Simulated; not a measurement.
# Ni2Ga3, ωPBEh: a self-consistent calculation at fixed positions

Program: an electronic-structure code (development build), plane waves with its own PAW datasets. The cell is strained, with displaced atoms. It was generated, and needn't be a real material.

## Input

Lengths are in Å, energies in eV and positions fractional. Keys for the starting density, mixing and convergence are left out.

```yaml
crystal:
  lattice:
    - [2.044218, 3.504318, 0.029775]
    - [-2.168036, 3.575805, 0.030876]
    - [-0.00133, 0.04228, 4.959923]
  atoms:
    - { symbol: Ni, position: [0.29378, 0.354886, 0.092747] }
    - { symbol: Ni, position: [0.72112, 0.640815, 0.834632] }
    - { symbol: Ga, position: [0.011178, 0.990979, 0.009066] }
    - { symbol: Ga, position: [0.338547, 0.305732, 0.649116] }
    - { symbol: Ga, position: [0.612817, 0.695991, 0.382251] }
kpoints:
  mp_grid: { grid: [3, 3, 2], shift: [0, 0, 0] }
magnetization:
  spin_polarized: false
scf:
  occupations: { method: gaussian, width: 0.1237 }
hamiltonian:
  pseudopotentials: { kind: paw }
  xc: wpbeh
basis:
  ecutwfc: 420
```

## Result

The hybrid ran on the mesh above. Its free energy and density were then corrected to a 5×5×4 mesh, by adding the change that a PBE run showed between the two meshes.

- Free energy: -23028.3706 eV per cell, -4605.6741 eV per atom (its zero depends on the PAW datasets)
- Valence electrons: 75
- k-points at the start of the run: 10
- Spin: not polarised

Electrons near each atom are the smooth valence density's integral over a sphere (radii in Å: Ni 1.38, Ga 1.40). The spheres may overlap, only waves up to 11 Å⁻¹ are summed, and the values aren't ionic charges.

| Atom | Electrons |
|---|---|
| Ni 1 | 17.99 |
| Ni 2 | 18.01 |
| Ga 3 | 12.19 |
| Ga 4 | 12.26 |
| Ga 5 | 12.08 |

Long-wave Fourier components of the smooth valence density, as its integral over the cell times exp(-iG·r), in electrons:

| h k l | d, Å | Re | Im |
|---|---|---|---|
| 0 0 1 | 4.959 | 18.0 | 5.89 |
| 0 1 0 | 3.674 | -15.4 | 0.34 |
| 1 0 0 | 3.565 | -9.53 | -2.34 |
| 1 1 0 | 3.538 | -18.1 | -0.94 |
| 0 1 1 | 2.965 | -0.77 | -8.28 |
| 0 1 -1 | 2.940 | 4.13 | -0.57 |
| 1 0 1 | 2.906 | 3.76 | -4.40 |
| 1 1 1 | 2.904 | 6.97 | -0.18 |
| 1 0 -1 | 2.883 | 21.0 | -4.75 |
| 1 1 -1 | 2.857 | -0.18 | 11.5 |
| 0 0 2 | 2.480 | 5.31 | -1.16 |
| 1 -1 0 | 2.105 | 40.2 | 0.04 |
| 1 2 0 | 2.089 | 42.8 | 1.88 |
| 0 1 2 | 2.064 | -19.7 | -5.16 |

This state isn't known to be the ground state.
